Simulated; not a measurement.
# Si4Cr4O16Pt, r2SCAN: a self-consistent calculation at fixed positions

Program: an electronic-structure code (development build), plane waves with its own PAW datasets. The cell is a crystal's, with a point defect. It was generated, and needn't be a real material.

## Input

Lengths are in Å, energies in eV and positions fractional. Keys for the starting density, mixing and convergence are left out.

```yaml
crystal:
  lattice:
    - [-6.219397, 0.029311, 5.70185]
    - [3.388351, -3.348436, 3.142627]
    - [3.389397, 3.379837, 3.176169]
  atoms:
    - { symbol: Si, position: [0.29422, 0.573994, 0.056099] }
    - { symbol: Si, position: [0.813341, 0.070218, 0.554278] }
    - { symbol: Si, position: [0.189165, 0.923085, 0.438556] }
    - { symbol: Si, position: [0.687689, 0.433866, 0.958525] }
    - { symbol: Cr, position: [0.066674, 0.300294, 0.838733] }
    - { symbol: Cr, position: [0.571187, 0.792342, 0.317495] }
    - { symbol: Cr, position: [0.435088, 0.150121, 0.724988] }
    - { symbol: Cr, position: [0.934676, 0.714334, 0.157078] }
    - { symbol: O, position: [0.089067, 0.054635, 0.157397] }
    - { symbol: O, position: [0.581682, 0.537228, 0.645261] }
    - { symbol: O, position: [0.128111, 0.58577, 0.060803] }
    - { symbol: O, position: [0.639137, 0.051183, 0.565777] }
    - { symbol: O, position: [0.096373, 0.637824, 0.569869] }
    - { symbol: O, position: [0.607893, 0.197575, 0.000322] }
    - { symbol: O, position: [0.304703, 0.353349, 0.891707] }
    - { symbol: O, position: [0.829957, 0.86232, 0.395062] }
    - { symbol: O, position: [0.407306, 0.46321, 0.339657] }
    - { symbol: O, position: [0.89689, 0.953172, 0.831198] }
    - { symbol: O, position: [0.195756, 0.104547, 0.648101] }
    - { symbol: O, position: [0.681439, 0.610408, 0.080542] }
    - { symbol: O, position: [0.391286, 0.818919, 0.957124] }
    - { symbol: O, position: [0.898678, 0.328514, 0.468621] }
    - { symbol: O, position: [0.383838, 0.930749, 0.427677] }
    - { symbol: O, position: [0.852797, 0.474759, 0.939428] }
    - { symbol: Pt, position: [0.239327, 0.933809, 0.07023] }
kpoints:
  mp_grid: { grid: [2, 4, 4], shift: [0.5, 0.5, 0.5] }
magnetization:
  spin_polarized: false
scf:
  occupations: { method: cold, width: 0.0327 }
  lower_state_search: "off"
hamiltonian:
  pseudopotentials: { kind: paw }
  xc: r2scan
total_charge: 1
basis:
  ecutwfc: 500
```

## Result

- Free energy: -37713.4886 eV per cell, -1508.5395 eV per atom (its zero depends on the PAW datasets)
- Energy extrapolated to zero smearing: -37713.4888 eV per cell
- Valence electrons: 185
- k-points at the start of the run: 16
- Spin: not polarised

Electrons near each atom are the smooth valence density's integral over a sphere (radii in Å: Si 1.40, Cr 1.40, O 0.95, Pt 1.40). The spheres may overlap, only waves up to 11 Å⁻¹ are summed, and the values aren't ionic charges.

| Atom | Electrons |
|---|---|
| Si 1 | 8.19 |
| Si 2 | 7.92 |
| Si 3 | 6.17 |
| Si 4 | 10.00 |
| Cr 5 | 13.33 |
| Cr 6 | 12.99 |
| Cr 7 | 13.24 |
| Cr 8 | 13.24 |
| O 9 | 6.18 |
| O 10 | 5.57 |
| O 11 | 6.04 |
| O 12 | 5.89 |
| O 13 | 5.68 |
| O 14 | 5.95 |
| O 15 | 5.74 |
| O 16 | 5.70 |
| O 17 | 5.61 |
| O 18 | 5.76 |
| O 19 | 5.72 |
| O 20 | 5.97 |
| O 21 | 6.21 |
| O 22 | 5.79 |
| O 23 | 5.77 |
| O 24 | 5.97 |
| Pt 25 | 19.08 |

Long-wave Fourier components of the smooth valence density, as its integral over the cell times exp(-iG·r), in electrons:

| h k l | d, Å | Re | Im |
|---|---|---|---|
| 1 0 0 | 8.411 | 1.45 | -15.5 |
| 0 0 1 | 5.458 | 21.2 | -1.34 |
| 0 1 0 | 5.419 | 15.2 | 9.74 |
| 1 -1 0 | 4.667 | -0.94 | -15.3 |
| 1 0 -1 | 4.665 | 8.09 | -13.6 |
| 0 1 1 | 4.619 | 34.8 | 1.10 |
| 1 0 1 | 4.496 | 22.2 | -15.8 |
| 1 1 0 | 4.452 | -16.8 | -14.0 |
| 2 0 0 | 4.206 | 7.63 | -1.67 |
| 1 -1 -1 | 4.189 | 0.61 | -16.0 |
| 1 1 1 | 3.921 | -1.94 | -16.8 |
| 2 -1 0 | 3.409 | -6.90 | 6.20 |
| 2 0 -1 | 3.398 | -11.4 | -6.17 |
| 0 1 -1 | 3.364 | -45.0 | 2.86 |

This state isn't known to be the ground state.
